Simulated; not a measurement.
# Co2F6Tl2, r2SCAN +U: a self-consistent calculation at fixed positions

Program: an electronic-structure code (development build), plane waves with its own PAW datasets. The cell is a known structure type with other elements put in, at an estimated volume. It was generated, and needn't be a real material.

## Input

Lengths are in Å, energies in eV and positions fractional. Keys for the starting density, mixing and convergence are left out.

```yaml
crystal:
  lattice:
    - [4.09645095, 0.0, 0.0]
    - [0.0, 4.09645095, 0.0]
    - [0.0, 0.0, 8.19290189]
  atoms:
    - { symbol: Co, position: [0.0, 0.0, 0.0], spin: 3.0 }
    - { symbol: Co, position: [0.0, 0.0, 0.5], spin: -3.0 }
    - { symbol: F, position: [0.5, 0.0, 0.0] }
    - { symbol: F, position: [0.5, 0.0, 0.5] }
    - { symbol: F, position: [0.0, 0.5, 0.0] }
    - { symbol: F, position: [0.0, 0.5, 0.5] }
    - { symbol: F, position: [0.0, 0.0, 0.25] }
    - { symbol: F, position: [0.0, 0.0, 0.75] }
    - { symbol: Tl, position: [0.5, 0.5, 0.25] }
    - { symbol: Tl, position: [0.5, 0.5, 0.75] }
kpoints:
  mp_grid: { grid: [5, 5, 3], shift: [0.5, 0.5, 0.0] }
magnetization:
  spin_polarized: true
scf:
  occupations: { method: fermi_dirac }
hamiltonian:
  pseudopotentials: { kind: paw }
  xc: r2scan
  hubbard:
    sites: [{ species: Co, l: d, u_eff: 5.8 }]
    projectors: all-electron-ortho-atomic
basis:
  ecutwfc: 500
```

## Result

- Free energy: -38041.5548 eV per cell, -3804.1555 eV per atom (its zero depends on the PAW datasets)
- Energy extrapolated to zero smearing: -38041.5548 eV per cell
- Valence electrons: 102
- k-points at the start of the run: 38 (the crystal's symmetry wasn't imposed)
- Spin: collinear
- Total spin moment of the cell: about 0.0 μB

Electrons near each atom are the smooth valence density's integral over a sphere (radii in Å: Co 1.39, F 0.96, Tl 1.40). The spheres may overlap, only waves up to 11 Å⁻¹ are summed, and the values aren't ionic charges. The spin moments are the program's own, from other spheres that don't overlap.

| Atom | Electrons | Spin moment, μB |
|---|---|---|
| Co 1 | 16.32 | 2.69 |
| Co 2 | 16.32 | -2.69 |
| F 3 | 6.75 | 0.04 |
| F 4 | 6.75 | -0.04 |
| F 5 | 6.75 | 0.04 |
| F 6 | 6.75 | -0.04 |
| F 7 | 6.75 | 0.00 |
| F 8 | 6.75 | 0.00 |
| Tl 9 | 11.13 | 0.00 |
| Tl 10 | 11.13 | 0.00 |

Long-wave Fourier components of the smooth valence density, as its integral over the cell times exp(-iG·r), in electrons:

| h k l | d, Å | Re | Im |
|---|---|---|---|
| 0 1 0 | 4.096 | 22.4 | 0.00 |
| 1 0 0 | 4.096 | 22.4 | 0.00 |
| 0 0 2 | 4.096 | 22.4 | 0.00 |
| 0 1 1 | 3.664 | 0.02 | 0.00 |
| 0 1 -1 | 3.664 | -0.02 | 0.00 |
| 1 1 0 | 2.897 | 26.9 | 0.00 |
| 1 -1 0 | 2.897 | 26.9 | 0.00 |
| 0 1 2 | 2.897 | 26.9 | 0.00 |
| 0 1 -2 | 2.897 | 26.9 | 0.00 |
| 1 0 2 | 2.897 | 26.9 | 0.00 |
| 1 0 -2 | 2.897 | 26.8 | 0.00 |
| 1 1 1 | 2.731 | 0.05 | 0.00 |
| 1 1 -1 | 2.731 | 0.03 | 0.00 |
| 1 -1 1 | 2.731 | -0.05 | 0.00 |

This state isn't known to be the ground state.
